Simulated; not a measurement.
# Co3SmB2Sb5Yb5, a composed functional: a self-consistent calculation at fixed positions

Program: an electronic-structure code (development build), plane waves with its own PAW datasets. The cell is a stack of two films. It was generated, and needn't be a real material.

## Input

Lengths are in Å, energies in eV and positions fractional. Keys for the starting density, mixing and convergence are left out.

```yaml
crystal:
  lattice:
    - [3.51482, -0.00533, 0.010223]
    - [0.006969, -4.602348, 0.029676]
    - [0.071507, -0.158775, 24.139456]
  atoms:
    - { symbol: Co, position: [0.583202, 0.14861, 0.124181] }
    - { symbol: Co, position: [0.612493, 0.665019, 0.125388] }
    - { symbol: Co, position: [0.651645, 0.908999, 0.019957] }
    - { symbol: Sm, position: [0.128357, 0.446744, 0.032793] }
    - { symbol: B, position: [0.103354, 0.934376, 0.092141] }
    - { symbol: B, position: [0.078117, 0.422073, 0.158024] }
    - { symbol: Sb, position: [0.131943, 0.07513, 0.315843] }
    - { symbol: Sb, position: [0.084009, 0.063568, 0.473669] }
    - { symbol: Sb, position: [0.072254, 0.024895, 0.635627] }
    - { symbol: Sb, position: [0.119622, 0.042948, 0.7899] }
    - { symbol: Sb, position: [0.074409, 0.059581, 0.94407] }
    - { symbol: Yb, position: [0.574693, 0.578958, 0.240382] }
    - { symbol: Yb, position: [0.595006, 0.570673, 0.396827] }
    - { symbol: Yb, position: [0.58879, 0.57855, 0.555596] }
    - { symbol: Yb, position: [0.577644, 0.513258, 0.707862] }
    - { symbol: Yb, position: [0.631787, 0.607405, 0.865333] }
kpoints:
  mp_grid: { grid: [5, 4, 1], shift: [0.0, 0.0, 0.0] }
magnetization:
  spin_polarized: false
scf:
  occupations: { method: fermi_dirac }
  lower_state_search: standard
hamiltonian:
  pseudopotentials: { kind: paw }
  xc: { exchange: r2scan, correlation: pbe }
basis:
  ecutwfc: 500
```

## Result

- Free energy: -125474.4815 eV per cell, -7842.1551 eV per atom (its zero depends on the PAW datasets)
- Energy extrapolated to zero smearing: -125474.0679 eV per cell
- Valence electrons: 268
- k-points at the start of the run: 11
- Spin: not polarised

Electrons near each atom are the smooth valence density's integral over a sphere (radii in Å: Co 1.39, Sm 1.40, B 1.15, Sb 1.40, Yb 1.40). The spheres may overlap, only waves up to 11 Å⁻¹ are summed, and the values aren't ionic charges.

| Atom | Electrons |
|---|---|
| Co 1 | 16.89 |
| Co 2 | 16.97 |
| Co 3 | 16.71 |
| Sm 4 | 13.86 |
| B 5 | 2.65 |
| B 6 | 2.53 |
| Sb 7 | 13.08 |
| Sb 8 | 13.08 |
| Sb 9 | 13.09 |
| Sb 10 | 13.10 |
| Sb 11 | 13.26 |
| Yb 12 | 21.95 |
| Yb 13 | 21.91 |
| Yb 14 | 21.93 |
| Yb 15 | 21.94 |
| Yb 16 | 21.95 |

Long-wave Fourier components of the smooth valence density, as its integral over the cell times exp(-iG·r), in electrons:

| h k l | d, Å | Re | Im |
|---|---|---|---|
| 0 0 1 | 24.138 | 17.2 | -7.90 |
| 0 0 2 | 12.069 | 8.63 | -15.6 |
| 0 0 3 | 8.046 | 1.12 | -15.5 |
| 0 0 4 | 6.034 | -10.2 | -8.47 |
| 0 0 5 | 4.827 | -8.02 | -5.30 |
| 0 1 0 | 4.602 | -30.2 | 27.1 |
| 0 1 1 | 4.532 | 19.1 | 4.78 |
| 0 1 -1 | 4.510 | 16.8 | -3.38 |
| 0 1 2 | 4.319 | 17.8 | 3.89 |
| 0 1 -2 | 4.282 | 24.7 | -1.67 |
| 0 0 6 | 4.023 | -7.50 | -16.7 |
| 0 1 3 | 4.017 | 3.29 | -15.3 |
| 0 1 -3 | 3.973 | 25.4 | -4.39 |
| 0 1 4 | 3.683 | 12.1 | -16.6 |

This state isn't known to be the ground state.
